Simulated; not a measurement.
# GeSi5Ag4Li6, r2SCAN: a self-consistent calculation at fixed positions

Program: an electronic-structure code (development build), plane waves with its own PAW datasets. The cell is a crystal's, with a point defect. It was generated, and needn't be a real material.

## Input

Lengths are in Å, energies in eV and positions fractional. Keys for the starting density, mixing and convergence are left out.

```yaml
crystal:
  lattice:
    - [6.305461, 0.018204, 0.011858]
    - [0.018204, 6.452553, 0.142765]
    - [0.012072, 0.145335, 6.201238]
  atoms:
    - { symbol: Ge, position: [0.254478, 0.260896, 0.244183] }
    - { symbol: Si, position: [0.268604, 0.241029, 0.746393] }
    - { symbol: Si, position: [0.748868, 0.768757, 0.762559] }
    - { symbol: Si, position: [0.756154, 0.758275, 0.241949] }
    - { symbol: Ag, position: [0.001954, 0.9981, 0.000436] }
    - { symbol: Ag, position: [0.491703, 0.995222, 0.50752] }
    - { symbol: Ag, position: [0.511941, 0.489289, 0.025611] }
    - { symbol: Ag, position: [0.988149, 0.491385, 0.495001] }
    - { symbol: Li, position: [0.002143, 0.005625, 0.499104] }
    - { symbol: Li, position: [0.500255, 0.007484, 0.994981] }
    - { symbol: Li, position: [0.515754, 0.494069, 0.50475] }
    - { symbol: Li, position: [0.994768, 0.490952, 0.98913] }
    - { symbol: Si, position: [0.244502, 0.745881, 0.236479] }
    - { symbol: Si, position: [0.754479, 0.24699, 0.766581] }
    - { symbol: Li, position: [0.742577, 0.2171, 0.271659] }
    - { symbol: Li, position: [0.239133, 0.756622, 0.755646] }
kpoints:
  mp_grid: { grid: [3, 3, 3], shift: [0.0, 0.0, 0.0] }
magnetization:
  spin_polarized: false
scf:
  occupations: { method: gaussian, width: 0.0165 }
  lower_state_search: "off"
hamiltonian:
  pseudopotentials: { kind: paw }
  xc: r2scan
basis:
  ecutwfc: 500
```

## Result

- Free energy: -39144.7456 eV per cell, -2446.5466 eV per atom (its zero depends on the PAW datasets)
- Energy extrapolated to zero smearing: -39144.7451 eV per cell
- Valence electrons: 128
- k-points at the start of the run: 14
- Spin: not polarised

Electrons near each atom are the smooth valence density's integral over a sphere (radii in Å: Ge 1.40, Si 1.40, Ag 1.40, Li 1.40). The spheres may overlap, only waves up to 11 Å⁻¹ are summed, and the values aren't ionic charges.

| Atom | Electrons |
|---|---|
| Ge 1 | 12.90 |
| Si 2 | 3.13 |
| Si 3 | 3.11 |
| Si 4 | 3.12 |
| Ag 5 | 18.25 |
| Ag 6 | 18.19 |
| Ag 7 | 18.21 |
| Ag 8 | 18.14 |
| Li 9 | 2.77 |
| Li 10 | 2.89 |
| Li 11 | 2.76 |
| Li 12 | 2.79 |
| Si 13 | 3.10 |
| Si 14 | 3.14 |
| Li 15 | 2.76 |
| Li 16 | 2.68 |

Long-wave Fourier components of the smooth valence density, as its integral over the cell times exp(-iG·r), in electrons:

| h k l | d, Å | Re | Im |
|---|---|---|---|
| 0 1 0 | 6.447 | 0.49 | -11.4 |
| 1 0 0 | 6.305 | -0.34 | -7.86 |
| 0 0 1 | 6.197 | 0.87 | -11.8 |
| 0 1 1 | 4.573 | -9.18 | 4.07 |
| 1 1 0 | 4.521 | -9.23 | -1.32 |
| 1 -1 0 | 4.495 | 9.13 | -3.00 |
| 1 0 1 | 4.428 | -8.79 | 1.50 |
| 1 0 -1 | 4.412 | 9.27 | -1.37 |
| 0 1 -1 | 4.369 | 9.67 | -4.57 |
| 1 1 1 | 3.713 | 50.0 | 9.40 |
| 1 -1 -1 | 3.690 | 48.6 | 10.2 |
| 1 1 -1 | 3.593 | 46.3 | -3.34 |
| 1 -1 1 | 3.589 | 49.3 | -13.3 |
| 0 2 0 | 3.224 | 40.5 | 5.36 |

This state isn't known to be the ground state.
